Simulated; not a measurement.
# IrO, PBE with spin-orbit coupling: a self-consistent calculation at fixed positions

Program: an electronic-structure code (development build), plane waves with its own PAW datasets. The cell is a known structure type with other elements put in, then strained and with its atoms displaced. It was generated, and needn't be a real material.

## Input

Lengths are in Å, energies in eV and positions fractional. Keys for the starting density, mixing and convergence are left out.

```yaml
crystal:
  lattice:
    - [0.018582, 2.566997, 2.596194]
    - [2.544995, 0.029492, 2.585285]
    - [2.567537, 2.578629, 0.00695]
  atoms:
    - { symbol: Ir, position: [0.969444, 0.972179, 0.020667] }
    - { symbol: O, position: [0.479035, 0.517002, 0.505447] }
kpoints:
  mp_grid: { grid: [6, 6, 6], shift: [0.5, 0.5, 0.5] }
magnetization:
  noncollinear: true
  spin_orbit: true
scf:
  occupations: { method: fermi_dirac }
hamiltonian:
  pseudopotentials: { kind: paw_fr }
  xc: pbe
basis:
  ecutwfc: 420
```

## Result

- Free energy: -12529.1258 eV per cell, -6264.5629 eV per atom (its zero depends on the PAW datasets)
- Energy extrapolated to zero smearing: -12529.0678 eV per cell
- Valence electrons: 23
- k-points at the start of the run: 108
- Spin: spinor wavefunctions, with every site's spin moment under 0.01 μB

Electrons near each atom are the smooth valence density's integral over a sphere (radii in Å: Ir 1.40, O 0.95). The spheres may overlap, only waves up to 11 Å⁻¹ are summed, and the values aren't ionic charges.

| Atom | Electrons |
|---|---|
| Ir 1 | 15.18 |
| O 2 | 5.34 |

Long-wave Fourier components of the smooth valence density, as its integral over the cell times exp(-iG·r), in electrons:

| h k l | d, Å | Re | Im |
|---|---|---|---|
| 1 1 1 | 2.982 | 5.18 | 2.35 |
| 0 0 1 | 2.971 | 5.36 | -1.12 |
| 1 0 0 | 2.953 | 5.26 | 1.29 |
| 0 1 0 | 2.936 | 5.23 | 2.15 |
| 1 1 0 | 2.587 | 11.7 | 3.12 |
| 1 0 1 | 2.558 | 12.1 | 0.89 |
| 0 1 1 | 2.547 | 12.0 | -0.16 |
| 2 1 1 | 1.825 | 6.94 | 2.34 |
| 1 1 2 | 1.819 | 7.32 | 0.41 |
| 1 0 -1 | 1.816 | 7.05 | 1.94 |
| 1 2 1 | 1.813 | 6.88 | 1.64 |
| 0 1 -1 | 1.813 | 7.06 | 1.26 |
| 1 -1 0 | 1.790 | 7.04 | 0.65 |
| 2 2 1 | 1.561 | 0.86 | 1.83 |

This state isn't known to be the ground state.
